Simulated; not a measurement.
# CoF3K, a composed functional: a self-consistent calculation at fixed positions

Program: an electronic-structure code (development build), plane waves with its own PAW datasets. The cell is a crystal's, with a point defect. It was generated, and needn't be a real material.

## Input

Lengths are in Å, energies in eV and positions fractional. Keys for the starting density, mixing and convergence are left out.

```yaml
crystal:
  lattice:
    - [4.031472, -0.029941, -0.021675]
    - [-0.029941, 3.921785, 0.088842]
    - [-0.021675, 0.088842, 3.98766]
  atoms:
    - { symbol: Co, position: [0.005363, 0.002392, 0.99953] }
    - { symbol: F, position: [0.003853, 0.493284, 0.507252] }
    - { symbol: F, position: [0.497271, 0.011491, 0.487181] }
    - { symbol: F, position: [0.500346, 0.498307, 0.003259] }
    - { symbol: K, position: [0.488849, 0.508329, 0.499505] }
kpoints:
  mp_grid: { grid: [5, 5, 5], shift: [0.5, 0.5, 0.5] }
magnetization:
  spin_polarized: true
scf:
  occupations: { method: fermi_dirac }
hamiltonian:
  pseudopotentials: { kind: paw }
  xc: { exchange: r2scan, correlation: pbesol }
basis:
  ecutwfc: 500
```

## Result

- Free energy: -9108.6929 eV per cell, -1821.7386 eV per atom (its zero depends on the PAW datasets)
- Energy extrapolated to zero smearing: -9108.6362 eV per cell
- Valence electrons: 47
- k-points at the start of the run: 63
- Spin: collinear
- Total spin moment of the cell: about 3.0 μB

Electrons near each atom are the smooth valence density's integral over a sphere (radii in Å: Co 1.39, F 0.96, K 1.40). The spheres may overlap, only waves up to 11 Å⁻¹ are summed, and the values aren't ionic charges. The spin moments are the program's own, from other spheres that don't overlap.

| Atom | Electrons | Spin moment, μB |
|---|---|---|
| Co 1 | 15.25 | 2.54 |
| F 2 | 6.79 | 0.03 |
| F 3 | 6.76 | 0.20 |
| F 4 | 6.78 | 0.07 |
| K 5 | 9.30 | 0.08 |

Long-wave Fourier components of the smooth valence density, as its integral over the cell times exp(-iG·r), in electrons:

| h k l | d, Å | Re | Im |
|---|---|---|---|
| 1 0 0 | 4.031 | 1.18 | -1.15 |
| 0 0 1 | 3.985 | 1.19 | -0.32 |
| 0 1 0 | 3.918 | 1.11 | -0.65 |
| 0 1 1 | 2.859 | 11.7 | -0.42 |
| 1 0 -1 | 2.849 | 11.6 | -0.68 |
| 1 -1 0 | 2.831 | 11.6 | 0.18 |
| 1 0 1 | 2.819 | 11.5 | 0.99 |
| 1 1 0 | 2.789 | 11.5 | -0.29 |
| 0 1 -1 | 2.733 | 11.4 | 0.62 |
| 1 -1 -1 | 2.352 | 21.1 | -0.72 |
| 1 1 1 | 2.312 | 20.8 | -0.62 |
| 1 -1 1 | 2.266 | 20.5 | -0.52 |
| 1 1 -1 | 2.259 | 20.5 | -0.78 |
| 2 0 0 | 2.015 | 25.0 | -0.32 |

This state isn't known to be the ground state.
